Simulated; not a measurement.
# MnN2I2, r2SCAN0: a self-consistent calculation at fixed positions

Program: an electronic-structure code (development build), plane waves with its own PAW datasets. The cell is a known structure type with other elements put in, at an estimated volume. It was generated, and needn't be a real material.

## Input

Lengths are in Å, energies in eV and positions fractional. Keys for the starting density, mixing and convergence are left out.

```yaml
crystal:
  lattice:
    - [4.39920709, 4.45878645, 0.0]
    - [4.39920709, -4.45878645, 0.0]
    - [0.0, 0.0, -4.259652]
  atoms:
    - { symbol: Mn, position: [0.0, 0.0, 0.0], spin: 4.5 }
    - { symbol: "N", position: [0.25, 0.75, 0.0] }
    - { symbol: "N", position: [0.75, 0.25, 0.0] }
    - { symbol: I, position: [0.226, 0.226, 0.5] }
    - { symbol: I, position: [0.774, 0.774, 0.5] }
kpoints:
  mp_grid: { grid: [2, 2, 3], shift: [0, 0, 0] }
magnetization:
  spin_polarized: true
scf:
  occupations: { method: gaussian, width: 0.0277 }
hamiltonian:
  pseudopotentials: { kind: paw }
  xc: r2scan0
basis:
  ecutwfc: 500
```

## Result

The hybrid ran on the mesh above. Its free energy and density were then corrected to a 3×3×4 mesh, by adding the change that an r2SCAN run showed between the two meshes.

- Free energy: -19722.4322 eV per cell, -3944.4864 eV per atom (its zero depends on the PAW datasets)
- Valence electrons: 59
- k-points at the start of the run: 6
- Spin: collinear
- Total spin moment of the cell: about -1.0 μB

Electrons near each atom are the smooth valence density's integral over a sphere (radii in Å: Mn 1.40, N 1.02, I 1.40). The spheres may overlap, only waves up to 11 Å⁻¹ are summed, and the values aren't ionic charges. The spin moments are the program's own, from other spheres that don't overlap.

| Atom | Electrons | Spin moment, μB |
|---|---|---|
| Mn 1 | 13.78 | 4.18 |
| N 2 | 4.11 | -2.25 |
| N 3 | 4.11 | -2.25 |
| I 4 | 15.09 | -0.09 |
| I 5 | 15.09 | -0.09 |

Long-wave Fourier components of the smooth valence density, as its integral over the cell times exp(-iG·r), in electrons:

| h k l | d, Å | Re | Im |
|---|---|---|---|
| 0 1 0 | 6.263 | 17.8 | 0.00 |
| 1 0 0 | 6.263 | 17.8 | 0.00 |
| 1 -1 0 | 4.459 | 30.4 | 0.00 |
| 1 1 0 | 4.399 | -4.89 | 0.00 |
| 0 0 1 | 4.260 | -6.00 | 0.00 |
| 0 1 1 | 3.522 | 7.64 | 0.00 |
| 0 1 -1 | 3.522 | 7.64 | 0.00 |
| 1 0 1 | 3.522 | 7.64 | 0.00 |
| 1 0 -1 | 3.522 | 7.64 | 0.00 |
| 0 2 0 | 3.132 | -15.9 | 0.00 |
| 2 0 0 | 3.132 | -15.9 | 0.00 |
| 1 -1 1 | 3.080 | -16.7 | 0.00 |
| 1 -1 -1 | 3.080 | -16.7 | 0.00 |
| 1 1 1 | 3.060 | 36.4 | 0.00 |

This state isn't known to be the ground state.
